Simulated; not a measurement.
# PRhMn, PBEsol: a self-consistent calculation at fixed positions

Program: an electronic-structure code (development build), plane waves with its own PAW datasets. The cell is a known structure type with other elements put in, at an estimated volume. It was generated, and needn't be a real material.

## Input

Lengths are in Å, energies in eV and positions fractional. Keys for the starting density, mixing and convergence are left out.

```yaml
crystal:
  lattice:
    - [0.0, 2.820718, 2.820718]
    - [2.820718, 0.0, 2.820718]
    - [2.820718, 2.820718, 0.0]
  atoms:
    - { symbol: P, position: [0.0, 0.0, 0.0] }
    - { symbol: Rh, position: [0.25, 0.25, 0.25] }
    - { symbol: Mn, position: [0.5, 0.5, 0.5] }
kpoints:
  mp_grid: { grid: [6, 6, 6], shift: [0.0, 0.0, 0.0] }
magnetization:
  spin_polarized: false
scf:
  occupations: { method: fermi_dirac, width: 0.0169 }
  lower_state_search: "off"
hamiltonian:
  pseudopotentials: { kind: paw }
  xc: pbesol
basis:
  ecutwfc: 420
```

## Result

- Free energy: -10947.3684 eV per cell, -3649.1228 eV per atom (its zero depends on the PAW datasets)
- Energy extrapolated to zero smearing: -10947.3649 eV per cell
- Valence electrons: 37
- k-points at the start of the run: 16
- Spin: not polarised

Electrons near each atom are the smooth valence density's integral over a sphere (radii in Å: P 1.39, Rh 1.40, Mn 1.40). The spheres may overlap, only waves up to 11 Å⁻¹ are summed, and the values aren't ionic charges.

| Atom | Electrons |
|---|---|
| P 1 | 4.74 |
| Rh 2 | 16.72 |
| Mn 3 | 14.68 |

Long-wave Fourier components of the smooth valence density, as the integral over the cell of the density times exp(-iG·r), in electrons:

| h k l | d, Å | Re | Im |
|---|---|---|---|
| 0 0 1 | 3.257 | -8.87 | -11.4 |
| 0 1 0 | 3.257 | -8.87 | -11.4 |
| 1 0 0 | 3.257 | -8.87 | -11.4 |
| 1 1 1 | 3.257 | -8.87 | 11.4 |
| 0 1 1 | 2.821 | 1.37 | 0.00 |
| 1 0 1 | 2.821 | 1.37 | 0.00 |
| 1 1 0 | 2.821 | 1.37 | 0.00 |
| 1 2 1 | 1.994 | 14.3 | 0.00 |
| 2 1 1 | 1.994 | 14.3 | 0.00 |
| 0 1 -1 | 1.994 | 14.3 | 0.00 |
| 1 0 -1 | 1.994 | 14.3 | 0.00 |
| 1 1 2 | 1.994 | 14.3 | 0.00 |
| 1 -1 0 | 1.994 | 14.3 | 0.00 |
| 0 1 2 | 1.701 | -6.28 | 4.88 |

This state isn't known to be the ground state. Spin polarisation was switched off, and a magnetic state may lie much lower.
